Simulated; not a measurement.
# EuCl4, r2SCAN: a self-consistent calculation at fixed positions

Program: an electronic-structure code (development build), plane waves with its own PAW datasets. The system is an isolated atom, molecule or cluster in a periodic box.

## Input

Lengths are in Å, energies in eV and positions fractional. Keys for the starting density, mixing and convergence are left out.

```yaml
crystal:
  lattice:
    - [14.676041, 0.0, 0.0]
    - [0.0, 14.676041, 0.0]
    - [0.0, 0.0, 14.676041]
  atoms:
    - { symbol: Eu, position: [0.5, 0.5, 0.5], spin: 7 }
    - { symbol: Cl, position: [0.700609094, 0.5, 0.5] }
    - { symbol: Cl, position: [0.5, 0.700609094, 0.5] }
    - { symbol: Cl, position: [0.299390906, 0.5, 0.5] }
    - { symbol: Cl, position: [0.5, 0.299390906, 0.5] }
kpoints:
  mp_grid: { grid: [1, 1, 1], shift: [0.0, 0.0, 0.0] }
magnetization:
  spin_polarized: true
scf:
  occupations: { method: fermi_dirac }
hamiltonian:
  pseudopotentials: { kind: paw }
  xc: r2scan
total_charge: -1
basis:
  ecutwfc: 500
```

## Result

- Free energy: -13125.3768 eV per cell, -2625.0754 eV per atom (its zero depends on the PAW datasets)
- Energy extrapolated to zero smearing: -13125.2716 eV per cell
- Valence electrons: 46
- k-points at the start of the run: 1 (the crystal's symmetry wasn't imposed)
- Spin: collinear
- Total spin moment of the cell: about 6.1 μB

Electrons near each atom are the smooth valence density's integral over a sphere (radii in Å: Eu 1.40, Cl 1.28). The spheres may overlap, only waves up to 11 Å⁻¹ are summed, and the values aren't ionic charges. The spin moments are the program's own, from other spheres that don't overlap.

| Atom | Electrons | Spin moment, μB |
|---|---|---|
| Eu 1 | 14.51 | 6.56 |
| Cl 2 | 6.13 | -0.14 |
| Cl 3 | 6.13 | -0.14 |
| Cl 4 | 6.13 | -0.14 |
| Cl 5 | 6.13 | -0.14 |

Long-wave Fourier components of the smooth valence density, as its integral over the cell times exp(-iG·r), in electrons:

| h k l | d, Å | Re | Im |
|---|---|---|---|
| 0 0 1 | 14.676 | -44.6 | 0.00 |
| 0 1 0 | 14.676 | -34.5 | 0.00 |
| 1 0 0 | 14.676 | -34.5 | 0.00 |
| 0 1 1 | 10.377 | 33.5 | 0.00 |
| 0 1 -1 | 10.377 | 33.5 | 0.00 |
| 1 0 1 | 10.377 | 33.5 | 0.00 |
| 1 0 -1 | 10.377 | 33.5 | 0.00 |
| 1 1 0 | 10.377 | 23.7 | 0.00 |
| 1 -1 0 | 10.377 | 23.7 | 0.00 |
| 1 1 1 | 8.473 | -23.1 | 0.00 |
| 1 1 -1 | 8.473 | -23.1 | 0.00 |
| 1 -1 1 | 8.473 | -23.1 | 0.00 |
| 1 -1 -1 | 8.473 | -23.1 | 0.00 |
| 0 0 2 | 7.338 | 40.8 | 0.00 |

This state isn't known to be the ground state.
